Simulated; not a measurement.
# O8As4Rb4, PBE: a self-consistent calculation at fixed positions

Program: an electronic-structure code (development build), plane waves with its own PAW datasets. The cell matches entry 7222741 of the Crystallography Open Database, at 1.037 times its volume per atom.

## Input

Lengths are in Å, energies in eV and positions fractional. Keys for the starting density, mixing and convergence are left out.

```yaml
crystal:
  lattice:
    - [7.385526, 0.0, 0.0]
    - [0.0, 7.846045, 0.0]
    - [0.0, 0.0, 5.476645]
  atoms:
    - { symbol: O, position: [0.267, 0.0455, 0.25] }
    - { symbol: O, position: [0.733, 0.9545, 0.75] }
    - { symbol: O, position: [0.267, 0.4545, 0.75] }
    - { symbol: O, position: [0.733, 0.5455, 0.25] }
    - { symbol: As, position: [0.1463, 0.8635, 0.25] }
    - { symbol: As, position: [0.8537, 0.1365, 0.75] }
    - { symbol: As, position: [0.1463, 0.6365, 0.75] }
    - { symbol: As, position: [0.8537, 0.3635, 0.25] }
    - { symbol: Rb, position: [0.3615, 0.3967, 0.25] }
    - { symbol: Rb, position: [0.6385, 0.6033, 0.75] }
    - { symbol: Rb, position: [0.3615, 0.1033, 0.75] }
    - { symbol: Rb, position: [0.6385, 0.8967, 0.25] }
    - { symbol: O, position: [0.266, 0.75, 0.0] }
    - { symbol: O, position: [0.734, 0.25, 0.5] }
    - { symbol: O, position: [0.734, 0.25, 0.0] }
    - { symbol: O, position: [0.266, 0.75, 0.5] }
kpoints:
  mp_grid: { grid: [3, 3, 4], shift: [0.5, 0.5, 0.0] }
magnetization:
  spin_polarized: false
scf:
  occupations: { method: fermi_dirac }
  lower_state_search: "off"
hamiltonian:
  pseudopotentials: { kind: paw }
  xc: pbe
basis:
  ecutwfc: 420
```

## Result

- Free energy: -37037.6694 eV per cell, -2314.8543 eV per atom (its zero depends on the PAW datasets)
- Energy extrapolated to zero smearing: -37037.6694 eV per cell
- Valence electrons: 144
- k-points at the start of the run: 12
- Spin: not polarised

Electrons near each atom are the smooth valence density's integral over a sphere (radii in Å: O 0.95, As 1.40, Rb 1.40). The spheres may overlap, only waves up to 11 Å⁻¹ are summed, and the values aren't ionic charges.

| Atom | Electrons |
|---|---|
| O 1 | 5.75 |
| O 2 | 5.75 |
| O 3 | 5.75 |
| O 4 | 5.75 |
| As 5 | 15.22 |
| As 6 | 15.22 |
| As 7 | 15.22 |
| As 8 | 15.22 |
| Rb 9 | 7.49 |
| Rb 10 | 7.49 |
| Rb 11 | 7.49 |
| Rb 12 | 7.49 |
| O 13 | 5.74 |
| O 14 | 5.74 |
| O 15 | 5.74 |
| O 16 | 5.74 |

Long-wave Fourier components of the smooth valence density, as its integral over the cell times exp(-iG·r), in electrons:

| h k l | d, Å | Re | Im |
|---|---|---|---|
| 1 0 0 | 7.386 | 8.78 | 0.00 |
| 1 1 0 | 5.378 | 33.8 | 0.00 |
| 1 -1 0 | 5.378 | -33.8 | 0.00 |
| 0 2 0 | 3.923 | -3.69 | 0.00 |
| 1 1 1 | 3.837 | -29.9 | 0.00 |
| 1 1 -1 | 3.837 | 29.9 | 0.00 |
| 1 -1 1 | 3.837 | -29.9 | 0.00 |
| 1 -1 -1 | 3.837 | 29.9 | 0.00 |
| 2 0 0 | 3.693 | -54.1 | 0.00 |
| 1 2 0 | 3.465 | -7.28 | 0.00 |
| 1 -2 0 | 3.465 | -7.28 | 0.00 |
| 2 1 0 | 3.341 | 39.1 | 0.00 |
| 2 -1 0 | 3.341 | -39.1 | 0.00 |
| 0 2 1 | 3.189 | 47.8 | 0.00 |

This state isn't known to be the ground state.
